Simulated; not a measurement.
# ReF6Ba2, r2SCAN: a self-consistent calculation at fixed positions

Program: an electronic-structure code (development build), plane waves with its own PAW datasets. The cell is a known structure type with other elements put in, at an estimated volume. It was generated, and needn't be a real material.

## Input

Lengths are in Å, energies in eV and positions fractional. Keys for the starting density, mixing and convergence are left out.

```yaml
crystal:
  lattice:
    - [2.912003, 5.043736, 0.0]
    - [-2.912003, 5.043736, 0.0]
    - [0.0, 0.0, 4.538213]
  atoms:
    - { symbol: Re, position: [0.0, 0.0, 0.0] }
    - { symbol: F, position: [0.3254, 0.8373, 0.2299] }
    - { symbol: F, position: [0.8373, 0.3254, 0.2299] }
    - { symbol: F, position: [0.8373, 0.8373, 0.2299] }
    - { symbol: F, position: [0.1627, 0.1627, 0.7701] }
    - { symbol: F, position: [0.1627, 0.6746, 0.7701] }
    - { symbol: F, position: [0.6746, 0.1627, 0.7701] }
    - { symbol: Ba, position: [0.3333, 0.3334, 0.2955] }
    - { symbol: Ba, position: [0.6667, 0.6666, 0.7045] }
kpoints:
  mp_grid: { grid: [4, 4, 4], shift: [0.0, 0.0, 0.0] }
magnetization:
  spin_polarized: false
scf:
  occupations: { method: fermi_dirac }
  lower_state_search: "off"
hamiltonian:
  pseudopotentials: { kind: paw }
  xc: r2scan
basis:
  ecutwfc: 500
```

## Result

- Free energy: -27675.7836 eV per cell, -3075.0871 eV per atom (its zero depends on the PAW datasets)
- Energy extrapolated to zero smearing: -27675.6798 eV per cell
- Valence electrons: 77
- k-points at the start of the run: 24
- Spin: not polarised

Electrons near each atom are the smooth valence density's integral over a sphere (radii in Å: Re 1.40, F 0.96, Ba 1.40). The spheres may overlap, only waves up to 11 Å⁻¹ are summed, and the values aren't ionic charges.

| Atom | Electrons |
|---|---|
| Re 1 | 14.73 |
| F 2 | 6.81 |
| F 3 | 6.81 |
| F 4 | 6.81 |
| F 5 | 6.81 |
| F 6 | 6.81 |
| F 7 | 6.81 |
| Ba 8 | 7.33 |
| Ba 9 | 7.33 |

Long-wave Fourier components of the smooth valence density, as its integral over the cell times exp(-iG·r), in electrons:

| h k l | d, Å | Re | Im |
|---|---|---|---|
| 0 1 0 | 5.044 | 13.1 | 0.00 |
| 1 0 0 | 5.044 | 13.1 | 0.00 |
| 1 1 0 | 5.044 | 13.1 | 0.00 |
| 0 0 1 | 4.538 | 12.7 | 0.00 |
| 0 1 1 | 3.374 | 13.8 | 0.00 |
| 0 1 -1 | 3.374 | 8.70 | 0.00 |
| 1 0 1 | 3.374 | 13.8 | 0.00 |
| 1 0 -1 | 3.374 | 8.70 | 0.00 |
| 1 1 1 | 3.374 | 8.70 | 0.00 |
| 1 1 -1 | 3.374 | 13.8 | 0.00 |
| 1 2 0 | 2.912 | 3.77 | 0.00 |
| 1 -1 0 | 2.912 | 3.77 | 0.00 |
| 2 1 0 | 2.912 | 3.77 | 0.00 |
| 0 2 0 | 2.522 | -10.3 | 0.00 |

This state isn't known to be the ground state.
